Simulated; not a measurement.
# Na2HgPb, PBE: a self-consistent calculation at fixed positions

Program: an electronic-structure code (development build), plane waves with its own PAW datasets. The cell is a known structure type with other elements put in, then strained and with its atoms displaced. It was generated, and needn't be a real material.

## Input

Lengths are in Å, energies in eV and positions fractional. Keys for the starting density, mixing and convergence are left out.

```yaml
crystal:
  lattice:
    - [-0.024898, 3.686192, 3.801032]
    - [3.815081, -0.035359, 3.811493]
    - [3.803036, 3.684608, -0.023314]
  atoms:
    - { symbol: Na, position: [0.548099, 0.474572, 0.497468] }
    - { symbol: Hg, position: [0.701987, 0.761815, 0.772651] }
    - { symbol: Pb, position: [0.992707, 0.990872, 0.981641] }
    - { symbol: Na, position: [0.244813, 0.270988, 0.222431] }
kpoints:
  mp_grid: { grid: [4, 4, 4], shift: [0.5, 0.5, 0.5] }
magnetization:
  spin_polarized: false
scf:
  occupations: { method: fermi_dirac }
  lower_state_search: "off"
hamiltonian:
  pseudopotentials: { kind: paw }
  xc: pbe
basis:
  ecutwfc: 420
```

## Result

- Free energy: -28693.3677 eV per cell, -7173.3419 eV per atom (its zero depends on the PAW datasets)
- Energy extrapolated to zero smearing: -28693.3458 eV per cell
- Valence electrons: 52
- k-points at the start of the run: 32
- Spin: not polarised

Electrons near each atom are the smooth valence density's integral over a sphere (radii in Å: Na 1.40, Hg 1.40, Pb 1.40). The spheres may overlap, only waves up to 11 Å⁻¹ are summed, and the values aren't ionic charges.

| Atom | Electrons |
|---|---|
| Na 1 | 8.26 |
| Hg 2 | 18.53 |
| Pb 3 | 12.02 |
| Na 4 | 8.27 |

Long-wave Fourier components of the smooth valence density, as its integral over the cell times exp(-iG·r), in electrons:

| h k l | d, Å | Re | Im |
|---|---|---|---|
| 0 1 0 | 4.387 | 2.93 | 7.76 |
| 1 0 0 | 4.370 | -1.47 | 10.3 |
| 0 0 1 | 4.368 | 6.11 | 9.33 |
| 1 1 1 | 4.332 | 3.25 | -5.09 |
| 0 1 1 | 3.821 | -5.42 | 5.73 |
| 1 1 0 | 3.818 | -5.21 | -2.70 |
| 1 0 1 | 3.703 | -5.55 | -4.35 |
| 1 0 -1 | 2.705 | 29.1 | 1.55 |
| 1 2 1 | 2.696 | 30.3 | 1.75 |
| 1 -1 0 | 2.672 | 28.8 | 2.26 |
| 0 1 -1 | 2.670 | 29.9 | -0.60 |
| 1 1 2 | 2.646 | 29.5 | 2.30 |
| 2 1 1 | 2.646 | 28.4 | 3.91 |
| 1 -1 -1 | 2.304 | 4.83 | -0.31 |

This state isn't known to be the ground state.
